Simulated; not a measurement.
# V2N2, r2SCAN: a self-consistent calculation at fixed positions

Program: an electronic-structure code (development build), plane waves with its own PAW datasets. The cell is strained, with displaced atoms. It was generated, and needn't be a real material.

## Input

Lengths are in Å, energies in eV and positions fractional. Keys for the starting density, mixing and convergence are left out.

```yaml
crystal:
  lattice:
    - [-2.058538, 4.05459, 1.973287]
    - [2.033469, -0.038856, 2.025929]
    - [2.030549, 2.031269, -0.035936]
  atoms:
    - { symbol: V, position: [0.245102, 0.730099, 0.461645] }
    - { symbol: V, position: [0.743087, 0.206314, 0.494281] }
    - { symbol: "N", position: [0.000149, 0.980169, 0.989] }
    - { symbol: "N", position: [0.494959, 0.51498, 0.004648] }
kpoints:
  mp_grid: { grid: [4, 7, 7], shift: [0.0, 0.0, 0.5] }
magnetization:
  spin_polarized: false
scf:
  occupations: { method: gaussian, width: 0.0197 }
  lower_state_search: "off"
hamiltonian:
  pseudopotentials: { kind: paw }
  xc: r2scan
basis:
  ecutwfc: 500
```

## Result

- Free energy: -6608.1212 eV per cell, -1652.0303 eV per atom (its zero depends on the PAW datasets)
- Energy extrapolated to zero smearing: -6608.1209 eV per cell
- Valence electrons: 36
- k-points at the start of the run: 99
- Spin: not polarised

Electrons near each atom are the smooth valence density's integral over a sphere (radii in Å: V 1.40, N 1.02). The spheres may overlap, only waves up to 11 Å⁻¹ are summed, and the values aren't ionic charges.

| Atom | Electrons |
|---|---|
| V 1 | 13.36 |
| V 2 | 13.26 |
| N 3 | 5.19 |
| N 4 | 5.22 |

Long-wave Fourier components of the smooth valence density, as the integral over the cell of the density times exp(-iG·r), in electrons:

| h k l | d, Å | Re | Im |
|---|---|---|---|
| 1 0 0 | 4.673 | -0.13 | -0.14 |
| 1 0 1 | 2.474 | -1.38 | -0.05 |
| 0 1 0 | 2.469 | 1.05 | 0.85 |
| 0 1 1 | 2.442 | 0.34 | 1.03 |
| 1 -1 0 | 2.377 | -8.08 | 2.25 |
| 0 0 1 | 2.373 | -8.05 | -1.80 |
| 2 0 0 | 2.336 | -8.10 | -0.85 |
| 1 1 1 | 2.317 | -7.20 | -4.70 |
| 2 0 1 | 2.038 | 15.7 | 2.67 |
| 1 -1 -1 | 2.038 | 15.4 | -3.53 |
| 1 1 0 | 2.030 | 15.5 | 2.83 |
| 2 -1 0 | 1.885 | -0.65 | -0.48 |
| 1 0 -1 | 1.878 | 1.14 | -0.38 |
| 2 1 1 | 1.837 | -0.18 | 0.41 |

This state isn't known to be the ground state.
